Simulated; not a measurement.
# Ca3NTe, PBE: a self-consistent calculation at fixed positions

Program: an electronic-structure code (development build), plane waves with its own PAW datasets. The cell is a known structure type with other elements put in, at an estimated volume. It was generated, and needn't be a real material.

## Input

Lengths are in Å, energies in eV and positions fractional. Keys for the starting density, mixing and convergence are left out.

```yaml
crystal:
  lattice:
    - [4.901443, 0.0, 0.0]
    - [0.0, 4.901443, 0.0]
    - [0.0, 0.0, 4.901443]
  atoms:
    - { symbol: Ca, position: [0.0, 0.5, 0.5] }
    - { symbol: Ca, position: [0.5, 0.0, 0.5] }
    - { symbol: Ca, position: [0.5, 0.5, 0.0] }
    - { symbol: "N", position: [0.5, 0.5, 0.5] }
    - { symbol: Te, position: [0.0, 0.0, 0.0] }
kpoints:
  mp_grid: { grid: [4, 4, 4], shift: [0.5, 0.5, 0.5] }
magnetization:
  spin_polarized: false
scf:
  occupations: { method: fermi_dirac, width: 0.0956 }
  lower_state_search: "off"
hamiltonian:
  pseudopotentials: { kind: paw }
  xc: pbe
basis:
  ecutwfc: 420
```

## Result

- Free energy: -12819.6853 eV per cell, -2563.9371 eV per atom (its zero depends on the PAW datasets)
- Energy extrapolated to zero smearing: -12819.6485 eV per cell
- Valence electrons: 51
- k-points at the start of the run: 4
- Spin: not polarised

Electrons near each atom are the smooth valence density's integral over a sphere (radii in Å: Ca 1.40, N 1.02, Te 1.40). The spheres may overlap, only waves up to 11 Å⁻¹ are summed, and the values aren't ionic charges.

| Atom | Electrons |
|---|---|
| Ca 1 | 8.55 |
| Ca 2 | 8.55 |
| Ca 3 | 8.55 |
| N 4 | 4.73 |
| Te 5 | 14.15 |

Long-wave Fourier components of the smooth valence density, as its integral over the cell times exp(-iG·r), in electrons:

| h k l | d, Å | Re | Im |
|---|---|---|---|
| 0 0 1 | 4.901 | 0.58 | 0.00 |
| 0 1 0 | 4.901 | 0.58 | 0.00 |
| 1 0 0 | 4.901 | 0.58 | 0.00 |
| 0 1 1 | 3.466 | 8.28 | 0.00 |
| 0 1 -1 | 3.466 | 8.28 | 0.00 |
| 1 0 1 | 3.466 | 8.28 | 0.00 |
| 1 0 -1 | 3.466 | 8.28 | 0.00 |
| 1 1 0 | 3.466 | 8.28 | 0.00 |
| 1 -1 0 | 3.466 | 8.28 | 0.00 |
| 1 1 1 | 2.830 | 21.6 | 0.00 |
| 1 1 -1 | 2.830 | 21.6 | 0.00 |
| 1 -1 1 | 2.830 | 21.6 | 0.00 |
| 1 -1 -1 | 2.830 | 21.6 | 0.00 |
| 0 0 2 | 2.451 | 24.5 | 0.00 |

This state isn't known to be the ground state.
